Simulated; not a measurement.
# Mn2, PBE with spin-orbit coupling: a self-consistent calculation at fixed positions

Program: an electronic-structure code (development build), plane waves with its own PAW datasets. The cell is a known structure type with other elements put in, at an estimated volume. It was generated, and needn't be a real material.

## Input

Lengths are in Å, energies in eV and positions fractional. Keys for the starting density, mixing and convergence are left out.

```yaml
crystal:
  lattice:
    - [3.82704522, 1.91352261, 1.91352261]
    - [1.91352261, 3.82704522, 1.91352261]
    - [1.91352261, 1.91352261, 3.82704522]
  atoms:
    - { symbol: Mn, position: [0.0, 0.0, 0.0], spin: 2.53, spin_axis: [0.47685, -0.5188, -0.70954] }
    - { symbol: Mn, position: [0.5, 0.5, 0.5], spin: 2.53, spin_axis: [-0.34563, -0.02799, 0.93795] }
kpoints:
  mp_grid: { grid: [8, 8, 8], shift: [0.0, 0.0, 0.0] }
magnetization:
  noncollinear: true
  spin_orbit: true
scf:
  occupations: { method: methfessel_paxton, width: 0.0638 }
hamiltonian:
  pseudopotentials: { kind: paw_fr }
  xc: pbe
basis:
  ecutwfc: 420
```

## Result

The moments were held by a constraint that the input above leaves out: spin_locking {"lock_directions": true}.

- Free energy: -7797.2720 eV per cell, -3898.6360 eV per atom (its zero depends on the PAW datasets)
- Energy extrapolated to zero smearing: -7797.2718 eV per cell
- Valence electrons: 30
- k-points at the start of the run: 260
- Spin: spinor wavefunctions
- Total spin moment of the cell: about (0.4, -1.6, 0.7) μB

Electrons near each atom are the smooth valence density's integral over a sphere (radii in Å: Mn 1.40). The spheres may overlap, only waves up to 11 Å⁻¹ are summed, and the values aren't ionic charges. The spin moments are the program's own, under a smooth weight round each atom that overlaps its neighbours', so an atom can show some of a neighbour's spin and they needn't add up to the total.

| Atom | Electrons | Spin moment (x, y, z), μB |
|---|---|---|
| Mn 1 | 14.47 | 1.29, -1.41, -1.90 |
| Mn 2 | 14.47 | -0.93, -0.09, 2.53 |

Long-wave Fourier components of the smooth valence density, as its integral over the cell times exp(-iG·r), in electrons:

| h k l | d, Å | Re | Im |
|---|---|---|---|
| 0 1 1 | 2.209 | 16.4 | 0.00 |
| 1 0 1 | 2.209 | 16.4 | 0.00 |
| 1 1 0 | 2.209 | 16.4 | 0.00 |
| 2 2 2 | 2.209 | 16.4 | 0.00 |
| 1 1 2 | 1.913 | 14.2 | 0.00 |
| 1 2 1 | 1.913 | 14.2 | 0.00 |
| 2 1 1 | 1.913 | 14.2 | 0.00 |
| 0 1 -1 | 1.353 | 8.76 | 0.00 |
| 1 0 -1 | 1.353 | 8.76 | 0.00 |
| 1 -1 0 | 1.353 | 8.76 | 0.00 |
| 2 3 3 | 1.353 | 8.84 | 0.00 |
| 3 2 3 | 1.353 | 8.84 | 0.00 |
| 3 3 2 | 1.353 | 8.84 | 0.00 |
| 0 0 2 | 1.154 | 6.13 | 0.00 |
